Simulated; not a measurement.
# As4Li4Pd4, PBE: a self-consistent calculation at fixed positions

Program: an electronic-structure code (development build), plane waves with its own PAW datasets. The cell is a known structure type with other elements put in, then strained and with its atoms displaced. It was generated, and needn't be a real material.

## Input

Lengths are in Å, energies in eV and positions fractional. Keys for the starting density, mixing and convergence are left out.

```yaml
crystal:
  lattice:
    - [6.86436, -0.046387, -0.010529]
    - [-0.026984, 3.928416, 0.005513]
    - [-0.012277, 0.01105, 7.855908]
  atoms:
    - { symbol: As, position: [0.023038, 0.245731, 0.686061] }
    - { symbol: As, position: [0.457375, 0.759133, 0.194494] }
    - { symbol: As, position: [0.513144, 0.247848, 0.820701] }
    - { symbol: As, position: [0.965611, 0.723205, 0.299409] }
    - { symbol: Li, position: [0.145864, 0.256641, 0.052789] }
    - { symbol: Li, position: [0.357811, 0.719657, 0.560778] }
    - { symbol: Li, position: [0.662009, 0.218385, 0.402297] }
    - { symbol: Li, position: [0.885332, 0.752092, 0.960167] }
    - { symbol: Pd, position: [0.256075, 0.259265, 0.358373] }
    - { symbol: Pd, position: [0.256019, 0.762039, 0.861597] }
    - { symbol: Pd, position: [0.73952, 0.259823, 0.143803] }
    - { symbol: Pd, position: [0.727833, 0.747196, 0.619464] }
kpoints:
  mp_grid: { grid: [3, 5, 3], shift: [0.5, 0.0, 0.5] }
magnetization:
  spin_polarized: false
scf:
  occupations: { method: fermi_dirac }
  lower_state_search: "off"
hamiltonian:
  pseudopotentials: { kind: paw }
  xc: pbe
basis:
  ecutwfc: 420
```

## Result

- Free energy: -48137.5107 eV per cell, -4011.4592 eV per atom (its zero depends on the PAW datasets)
- Energy extrapolated to zero smearing: -48137.4093 eV per cell
- Valence electrons: 144
- k-points at the start of the run: 23
- Spin: not polarised

Electrons near each atom are the smooth valence density's integral over a sphere (radii in Å: As 1.40, Li 1.40, Pd 1.40). The spheres may overlap, only waves up to 11 Å⁻¹ are summed, and the values aren't ionic charges.

| Atom | Electrons |
|---|---|
| As 1 | 13.71 |
| As 2 | 13.81 |
| As 3 | 13.76 |
| As 4 | 13.79 |
| Li 5 | 2.85 |
| Li 6 | 2.88 |
| Li 7 | 3.25 |
| Li 8 | 2.77 |
| Pd 9 | 17.19 |
| Pd 10 | 17.24 |
| Pd 11 | 17.26 |
| Pd 12 | 17.10 |

Long-wave Fourier components of the smooth valence density, as its integral over the cell times exp(-iG·r), in electrons:

| h k l | d, Å | Re | Im |
|---|---|---|---|
| 0 0 1 | 7.856 | -0.14 | -3.68 |
| 1 0 0 | 6.864 | -3.99 | -1.86 |
| 1 0 -1 | 5.177 | -14.5 | -2.25 |
| 1 0 1 | 5.161 | -9.47 | -3.60 |
| 0 1 0 | 3.928 | -1.72 | -0.18 |
| 0 0 2 | 3.928 | -35.3 | 0.09 |
| 0 1 1 | 3.517 | -0.04 | 1.88 |
| 0 1 -1 | 3.510 | 3.00 | -4.23 |
| 2 0 0 | 3.432 | -11.9 | 2.15 |
| 1 -1 0 | 3.429 | -2.43 | -0.33 |
| 1 0 -2 | 3.414 | -40.7 | 4.59 |
| 1 0 2 | 3.405 | 40.7 | 1.09 |
| 1 1 0 | 3.389 | -1.86 | -1.85 |
| 2 0 -1 | 3.148 | -9.20 | -1.14 |

This state isn't known to be the ground state.
